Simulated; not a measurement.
# Li3LaBi2, HSE06: a self-consistent calculation at fixed positions

Program: an electronic-structure code (development build), plane waves with its own PAW datasets. The cell is strained, with displaced atoms. It was generated, and needn't be a real material.

## Input

Lengths are in Å, energies in eV and positions fractional. Keys for the starting density, mixing and convergence are left out.

```yaml
crystal:
  lattice:
    - [4.625469, 0.028377, -0.019899]
    - [-2.288159, 4.022899, 0.023057]
    - [-0.031929, 0.024286, 7.748699]
  atoms:
    - { symbol: Li, position: [0.359402, 0.686537, 0.623386] }
    - { symbol: Li, position: [0.696768, 0.364229, 0.37113] }
    - { symbol: Li, position: [0.028137, 0.984704, 0.486528] }
    - { symbol: La, position: [0.952813, 0.965893, 0.035494] }
    - { symbol: Bi, position: [0.274372, 0.571344, 0.245723] }
    - { symbol: Bi, position: [0.672798, 0.316668, 0.731854] }
kpoints:
  mp_grid: { grid: [3, 3, 1], shift: [0, 0, 0] }
magnetization:
  spin_polarized: false
scf:
  occupations: { method: fermi_dirac, width: 0.0988 }
hamiltonian:
  pseudopotentials: { kind: paw }
  xc: hse06
basis:
  ecutwfc: 420
```

## Result

The hybrid ran on the mesh above. Its free energy and density were then corrected to a 5×5×3 mesh, by adding the change that a PBE run showed between the two meshes.

- Free energy: -31673.8032 eV per cell, -5278.9672 eV per atom (its zero depends on the PAW datasets)
- Valence electrons: 50
- k-points at the start of the run: 5
- Spin: not polarised

Electrons near each atom are the smooth valence density's integral over a sphere (radii in Å: Li 1.40, La 1.40, Bi 1.40). The spheres may overlap, only waves up to 11 Å⁻¹ are summed, and the values aren't ionic charges.

| Atom | Electrons |
|---|---|
| Li 1 | 2.74 |
| Li 2 | 2.86 |
| Li 3 | 2.54 |
| La 4 | 8.13 |
| Bi 5 | 13.15 |
| Bi 6 | 12.99 |

Long-wave Fourier components of the smooth valence density, as its integral over the cell times exp(-iG·r), in electrons:

| h k l | d, Å | Re | Im |
|---|---|---|---|
| 0 0 1 | 7.748 | 1.27 | -2.30 |
| 0 1 0 | 4.037 | -7.98 | -3.20 |
| 1 0 0 | 4.035 | -0.76 | 0.65 |
| 1 -1 0 | 3.992 | -3.59 | 1.72 |
| 0 0 2 | 3.874 | -12.8 | -4.93 |
| 0 1 1 | 3.590 | 15.1 | 5.56 |
| 1 0 -1 | 3.585 | 19.5 | 5.02 |
| 1 0 1 | 3.572 | -10.2 | -4.21 |
| 0 1 -1 | 3.571 | -5.93 | -2.14 |
| 1 -1 -1 | 3.564 | -8.86 | 6.26 |
| 1 -1 1 | 3.534 | 18.7 | -2.25 |
| 0 1 2 | 2.804 | 16.2 | 3.58 |
| 1 0 -2 | 2.800 | 10.6 | 1.25 |
| 1 -1 -2 | 2.795 | 8.83 | -1.35 |

This state isn't known to be the ground state.
